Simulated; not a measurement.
# Co8B2Ce2, PBE: a self-consistent calculation at fixed positions

Program: an electronic-structure code (development build), plane waves with its own PAW datasets. The cell matches entry 1511023 of the Crystallography Open Database, at 0.999 times its volume per atom.

## Input

Lengths are in Å, energies in eV and positions fractional. Keys for the starting density, mixing and convergence are left out.

```yaml
crystal:
  lattice:
    - [5.003589, 0.0, 0.0]
    - [-2.501794, 4.333238, 0.0]
    - [0.0, 0.0, 6.930045]
  atoms:
    - { symbol: Co, position: [0.3333, 0.6667, 0.0] }
    - { symbol: Co, position: [0.6666, 0.3333, 0.0] }
    - { symbol: B, position: [0.3333, 0.6667, 0.5] }
    - { symbol: B, position: [0.6666, 0.3333, 0.5] }
    - { symbol: Co, position: [0.5, 0.0, 0.287] }
    - { symbol: Co, position: [0.5, 0.5, 0.287] }
    - { symbol: Co, position: [0.0, 0.5, 0.287] }
    - { symbol: Co, position: [0.0, 0.5, 0.713] }
    - { symbol: Co, position: [0.5, 0.5, 0.713] }
    - { symbol: Co, position: [0.5, 0.0, 0.713] }
    - { symbol: Ce, position: [0.0, 0.0, 0.5] }
    - { symbol: Ce, position: [0.0, 0.0, 0.0] }
kpoints:
  mp_grid: { grid: [4, 4, 3], shift: [0.0, 0.0, 0.0] }
magnetization:
  spin_polarized: false
scf:
  occupations: { method: fermi_dirac }
  lower_state_search: "off"
hamiltonian:
  pseudopotentials: { kind: paw }
  xc: pbe
basis:
  ecutwfc: 420
```

## Result

- Free energy: -54475.9395 eV per cell, -4539.6616 eV per atom (its zero depends on the PAW datasets)
- Energy extrapolated to zero smearing: -54475.6488 eV per cell
- Valence electrons: 166
- k-points at the start of the run: 14
- Spin: not polarised

Electrons near each atom are the smooth valence density's integral over a sphere (radii in Å: Co 1.39, B 1.15, Ce 1.40). The spheres may overlap, only waves up to 11 Å⁻¹ are summed, and the values aren't ionic charges.

| Atom | Electrons |
|---|---|
| Co 1 | 16.86 |
| Co 2 | 16.86 |
| B 3 | 3.15 |
| B 4 | 3.15 |
| Co 5 | 17.17 |
| Co 6 | 17.17 |
| Co 7 | 17.17 |
| Co 8 | 17.17 |
| Co 9 | 17.17 |
| Co 10 | 17.17 |
| Ce 11 | 9.42 |
| Ce 12 | 9.46 |

Long-wave Fourier components of the smooth valence density, as its integral over the cell times exp(-iG·r), in electrons:

| h k l | d, Å | Re | Im |
|---|---|---|---|
| 0 0 1 | 6.930 | 4.66 | 0.00 |
| 0 1 0 | 4.333 | -31.1 | 0.00 |
| 1 0 0 | 4.333 | -31.1 | -0.01 |
| 1 -1 0 | 4.333 | -31.1 | -0.01 |
| 0 1 1 | 3.674 | -5.65 | 0.00 |
| 0 1 -1 | 3.674 | -5.65 | 0.00 |
| 1 0 1 | 3.674 | -5.66 | 0.00 |
| 1 0 -1 | 3.674 | -5.66 | 0.00 |
| 1 -1 1 | 3.674 | -5.66 | 0.00 |
| 1 -1 -1 | 3.674 | -5.66 | 0.00 |
| 0 0 2 | 3.465 | -30.5 | 0.00 |
| 0 1 2 | 2.706 | 15.7 | 0.00 |
| 0 1 -2 | 2.706 | 15.7 | 0.00 |
| 1 0 2 | 2.706 | 15.7 | 0.00 |

This state isn't known to be the ground state.
